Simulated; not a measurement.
# F6Cs2MnNa, PBE: a self-consistent calculation at fixed positions

Program: an electronic-structure code (development build), plane waves with its own PAW datasets. The cell is a known structure type with other elements put in, at an estimated volume. It was generated, and needn't be a real material.

## Input

Lengths are in Å, energies in eV and positions fractional. Keys for the starting density, mixing and convergence are left out.

```yaml
crystal:
  lattice:
    - [0.0, 5.989229, 0.0]
    - [5.989229, 0.0, 0.0]
    - [2.994614, 2.994614, -4.390243]
  atoms:
    - { symbol: F, position: [0.218, 0.218, 0.564] }
    - { symbol: F, position: [0.782, 0.782, 0.436] }
    - { symbol: F, position: [0.21, 0.21, 0.0] }
    - { symbol: F, position: [0.21, 0.79, 0.0] }
    - { symbol: F, position: [0.79, 0.79, 0.0] }
    - { symbol: F, position: [0.79, 0.21, 0.0] }
    - { symbol: Cs, position: [0.25, 0.75, 0.5] }
    - { symbol: Cs, position: [0.75, 0.25, 0.5] }
    - { symbol: Mn, position: [0.0, 0.0, 0.0] }
    - { symbol: Na, position: [0.5, 0.5, 0.0] }
kpoints:
  mp_grid: { grid: [4, 4, 4], shift: [0.0, 0.0, 0.5] }
magnetization:
  spin_polarized: false
scf:
  occupations: { method: fermi_dirac }
  lower_state_search: "off"
hamiltonian:
  pseudopotentials: { kind: paw }
  xc: pbe
basis:
  ecutwfc: 420
```

## Result

- Free energy: -21584.9863 eV per cell, -2158.4986 eV per atom (its zero depends on the PAW datasets)
- Energy extrapolated to zero smearing: -21584.8002 eV per cell
- Valence electrons: 84
- k-points at the start of the run: 11
- Spin: not polarised

Electrons near each atom are the smooth valence density's integral over a sphere (radii in Å: F 0.96, Cs 1.40, Mn 1.40, Na 1.40). The spheres may overlap, only waves up to 11 Å⁻¹ are summed, and the values aren't ionic charges.

| Atom | Electrons |
|---|---|
| F 1 | 6.72 |
| F 2 | 6.72 |
| F 3 | 6.77 |
| F 4 | 6.77 |
| F 5 | 6.77 |
| F 6 | 6.77 |
| Cs 7 | 6.73 |
| Cs 8 | 6.73 |
| Mn 9 | 16.74 |
| Na 10 | 8.22 |

Long-wave Fourier components of the smooth valence density, as its integral over the cell times exp(-iG·r), in electrons:

| h k l | d, Å | Re | Im |
|---|---|---|---|
| 0 1 0 | 4.948 | 14.0 | 0.00 |
| 0 1 1 | 4.948 | 14.0 | 0.00 |
| 1 0 0 | 4.948 | 14.0 | 0.00 |
| 1 0 1 | 4.948 | 14.0 | 0.00 |
| 0 0 1 | 4.390 | 22.9 | 0.00 |
| 1 -1 0 | 4.235 | 23.5 | 0.00 |
| 1 1 1 | 4.235 | 23.5 | 0.00 |
| 1 1 0 | 3.048 | 14.3 | 0.00 |
| 1 1 2 | 3.048 | 14.3 | 0.00 |
| 1 -1 1 | 3.048 | 14.3 | 0.00 |
| 1 -1 -1 | 3.048 | 14.3 | 0.00 |
| 0 2 1 | 2.995 | 14.6 | 0.00 |
| 2 0 1 | 2.995 | 14.6 | 0.00 |
| 0 1 2 | 2.630 | 2.44 | 0.00 |

This state isn't known to be the ground state.
